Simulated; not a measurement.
# ErS2Tl, PBE0: a self-consistent calculation at fixed positions

Program: an electronic-structure code (development build), plane waves with its own PAW datasets. The cell matches entry 1537499 of the Crystallography Open Database, at 1.046 times its volume per atom.

## Input

Lengths are in Å, energies in eV and positions fractional. Keys for the starting density, mixing and convergence are left out.

```yaml
crystal:
  lattice:
    - [2.00985723, 1.16038803, 7.60294478]
    - [-2.00985723, 1.16038803, 7.60294478]
    - [0.0, -2.32078621, 7.60294478]
  atoms:
    - { symbol: Er, position: [0.0, 0.0, 0.0], spin: 3.0 }
    - { symbol: S, position: [0.264, 0.264, 0.264] }
    - { symbol: S, position: [0.736, 0.736, 0.736] }
    - { symbol: Tl, position: [0.5, 0.5, 0.5] }
kpoints:
  mp_grid: { grid: [5, 5, 5], shift: [0, 0, 0] }
magnetization:
  spin_polarized: true
scf:
  occupations: { method: fermi_dirac, width: 0.0475 }
hamiltonian:
  pseudopotentials: { kind: paw }
  xc: pbe0
basis:
  ecutwfc: 420
```

## Result

- Free energy: -25341.8002 eV per cell, -6335.4500 eV per atom (its zero depends on the PAW datasets)
- Energy extrapolated to zero smearing: -25341.8002 eV per cell
- Valence electrons: 47
- k-points at the start of the run: 19
- Spin: collinear
- Total spin moment of the cell: about 3.0 μB

Electrons near each atom are the smooth valence density's integral over a sphere (radii in Å: Er 1.40, S 1.32, Tl 1.40). The spheres may overlap, only waves up to 11 Å⁻¹ are summed, and the values aren't ionic charges. The spin moments are the program's own, from other spheres that don't overlap.

| Atom | Electrons | Spin moment, μB |
|---|---|---|
| Er 1 | 19.64 | 3.00 |
| S 2 | 5.35 | -0.01 |
| S 3 | 5.35 | -0.01 |
| Tl 4 | 11.15 | 0.00 |

Long-wave Fourier components of the smooth valence density, as its integral over the cell times exp(-iG·r), in electrons:

| h k l | d, Å | Re | Im |
|---|---|---|---|
| 1 1 1 | 7.603 | 11.4 | 0.00 |
| 2 2 2 | 3.801 | 18.4 | 0.00 |
| 0 0 1 | 3.441 | 6.98 | 0.00 |
| 1 0 0 | 3.441 | 6.98 | 0.00 |
| 0 1 0 | 3.441 | 6.98 | 0.00 |
| 1 0 1 | 3.329 | 16.7 | 0.00 |
| 1 1 0 | 3.329 | 16.7 | 0.00 |
| 0 1 1 | 3.329 | 16.7 | 0.00 |
| 1 1 2 | 2.971 | 26.0 | 0.00 |
| 2 1 1 | 2.971 | 26.0 | 0.00 |
| 1 2 1 | 2.971 | 26.0 | 0.00 |
| 2 1 2 | 2.767 | 5.22 | 0.00 |
| 2 2 1 | 2.767 | 5.21 | 0.00 |
| 1 2 2 | 2.767 | 5.22 | 0.00 |

This state isn't known to be the ground state. A hybrid can settle in a wrong state on a partly filled d or f shell, so these values are doubtful.
